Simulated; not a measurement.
# Yb2Ce2Se6, PBE: a self-consistent calculation at fixed positions

Program: an electronic-structure code (development build), plane waves with its own PAW datasets. The cell is strained, with displaced atoms. It was generated, and needn't be a real material.

## Input

Lengths are in Å, energies in eV and positions fractional. Keys for the starting density, mixing and convergence are left out.

```yaml
crystal:
  lattice:
    - [4.158359, 0.035213, 0.011115]
    - [2.022007, -6.64, -0.008296]
    - [-0.027308, -0.020963, -10.078837]
  atoms:
    - { symbol: Yb, position: [0.010367, 0.996469, 0.001265] }
    - { symbol: Yb, position: [0.986071, 0.990658, 0.507241] }
    - { symbol: Ce, position: [0.752889, 0.496898, 0.743502] }
    - { symbol: Ce, position: [0.245937, 0.490472, 0.251899] }
    - { symbol: Se, position: [0.074441, 0.833758, 0.758108] }
    - { symbol: Se, position: [0.864595, 0.161701, 0.254323] }
    - { symbol: Se, position: [0.325857, 0.293366, 0.931266] }
    - { symbol: Se, position: [0.652486, 0.707577, 0.442357] }
    - { symbol: Se, position: [0.659812, 0.694726, 0.063736] }
    - { symbol: Se, position: [0.350946, 0.278329, 0.562995] }
kpoints:
  mp_grid: { grid: [5, 3, 2], shift: [0.0, 0.5, 0.5] }
magnetization:
  spin_polarized: false
scf:
  occupations: { method: fermi_dirac }
  lower_state_search: "off"
hamiltonian:
  pseudopotentials: { kind: paw }
  xc: pbe
basis:
  ecutwfc: 420
```

## Result

- Free energy: -73573.0133 eV per cell, -7357.3013 eV per atom (its zero depends on the PAW datasets)
- Energy extrapolated to zero smearing: -73572.6747 eV per cell
- Valence electrons: 168
- k-points at the start of the run: 15
- Spin: not polarised

Electrons near each atom are the smooth valence density's integral over a sphere (radii in Å: Yb 1.40, Ce 1.40, Se 1.40). The spheres may overlap, only waves up to 11 Å⁻¹ are summed, and the values aren't ionic charges.

| Atom | Electrons |
|---|---|
| Yb 1 | 22.00 |
| Yb 2 | 22.02 |
| Ce 3 | 9.19 |
| Ce 4 | 9.19 |
| Se 5 | 15.13 |
| Se 6 | 15.10 |
| Se 7 | 15.02 |
| Se 8 | 15.04 |
| Se 9 | 15.01 |
| Se 10 | 15.04 |

Long-wave Fourier components of the smooth valence density, as its integral over the cell times exp(-iG·r), in electrons:

| h k l | d, Å | Re | Im |
|---|---|---|---|
| 0 0 1 | 10.079 | -0.62 | 1.77 |
| 0 1 0 | 6.657 | 24.2 | 0.60 |
| 0 1 1 | 5.565 | -5.06 | 1.23 |
| 0 1 -1 | 5.544 | 2.16 | -0.90 |
| 0 0 2 | 5.039 | 35.6 | -0.57 |
| 0 1 2 | 4.026 | 28.8 | 1.96 |
| 0 1 -2 | 4.010 | 27.9 | 3.38 |
| 1 0 0 | 3.988 | 30.0 | 3.86 |
| 1 1 0 | 3.950 | 25.9 | 4.76 |
| 1 0 -1 | 3.716 | -16.2 | -7.61 |
| 1 0 1 | 3.700 | 21.3 | -0.71 |
| 1 1 -1 | 3.682 | 11.4 | -1.64 |
| 1 1 1 | 3.673 | -10.5 | -5.58 |
| 0 0 3 | 3.360 | -2.28 | 2.95 |

This state isn't known to be the ground state.
